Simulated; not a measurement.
# Pt4Sb8, r2SCAN: a self-consistent calculation at fixed positions

Program: an electronic-structure code (development build), plane waves with its own PAW datasets. The cell matches entry 1539194 of the Crystallography Open Database, at 0.992 times its volume per atom.

## Input

Lengths are in Å, energies in eV and positions fractional. Keys for the starting density, mixing and convergence are left out.

```yaml
crystal:
  lattice:
    - [6.423474, 0.0, 0.0]
    - [0.0, 6.423474, 0.0]
    - [0.0, 0.0, 6.423474]
  atoms:
    - { symbol: Pt, position: [0.0, 0.0, 0.0] }
    - { symbol: Pt, position: [0.5, 0.0, 0.5] }
    - { symbol: Pt, position: [0.5, 0.5, 0.0] }
    - { symbol: Pt, position: [0.0, 0.5, 0.5] }
    - { symbol: Sb, position: [0.38, 0.38, 0.38] }
    - { symbol: Sb, position: [0.12, 0.62, 0.88] }
    - { symbol: Sb, position: [0.88, 0.12, 0.62] }
    - { symbol: Sb, position: [0.62, 0.88, 0.12] }
    - { symbol: Sb, position: [0.62, 0.62, 0.62] }
    - { symbol: Sb, position: [0.88, 0.38, 0.12] }
    - { symbol: Sb, position: [0.12, 0.88, 0.38] }
    - { symbol: Sb, position: [0.38, 0.12, 0.88] }
kpoints:
  mp_grid: { grid: [3, 3, 3], shift: [0.5, 0.5, 0.5] }
magnetization:
  spin_polarized: false
scf:
  occupations: { method: methfessel_paxton, width: 0.2187 }
  lower_state_search: "off"
hamiltonian:
  pseudopotentials: { kind: paw }
  xc: r2scan
basis:
  ecutwfc: 500
```

## Result

- Free energy: -102146.2456 eV per cell, -8512.1871 eV per atom (its zero depends on the PAW datasets)
- Energy extrapolated to zero smearing: -102146.2471 eV per cell
- Valence electrons: 192
- k-points at the start of the run: 4
- Spin: not polarised

Electrons near each atom are the smooth valence density's integral over a sphere (radii in Å: Pt 1.40, Sb 1.40). The spheres may overlap, only waves up to 11 Å⁻¹ are summed, and the values aren't ionic charges.

| Atom | Electrons |
|---|---|
| Pt 1 | 17.21 |
| Pt 2 | 17.21 |
| Pt 3 | 17.21 |
| Pt 4 | 17.21 |
| Sb 5 | 13.25 |
| Sb 6 | 13.25 |
| Sb 7 | 13.25 |
| Sb 8 | 13.25 |
| Sb 9 | 13.25 |
| Sb 10 | 13.25 |
| Sb 11 | 13.25 |
| Sb 12 | 13.25 |

Long-wave Fourier components of the smooth valence density, as its integral over the cell times exp(-iG·r), in electrons:

| h k l | d, Å | Re | Im |
|---|---|---|---|
| 1 1 1 | 3.709 | 19.3 | 0.00 |
| 1 1 -1 | 3.709 | 19.3 | 0.00 |
| 1 -1 1 | 3.709 | 19.3 | 0.00 |
| 1 -1 -1 | 3.709 | 19.3 | 0.00 |
| 0 0 2 | 3.212 | 51.1 | 0.00 |
| 0 2 0 | 3.212 | 51.1 | 0.00 |
| 2 0 0 | 3.212 | 51.1 | 0.00 |
| 0 2 1 | 2.873 | 46.6 | 0.00 |
| 0 2 -1 | 2.873 | -46.6 | 0.00 |
| 1 0 2 | 2.873 | 46.6 | 0.00 |
| 1 0 -2 | 2.873 | -46.6 | 0.00 |
| 2 1 0 | 2.873 | 46.6 | 0.00 |
| 2 -1 0 | 2.873 | -46.6 | 0.00 |
| 1 1 2 | 2.622 | -31.3 | 0.00 |

This state isn't known to be the ground state.
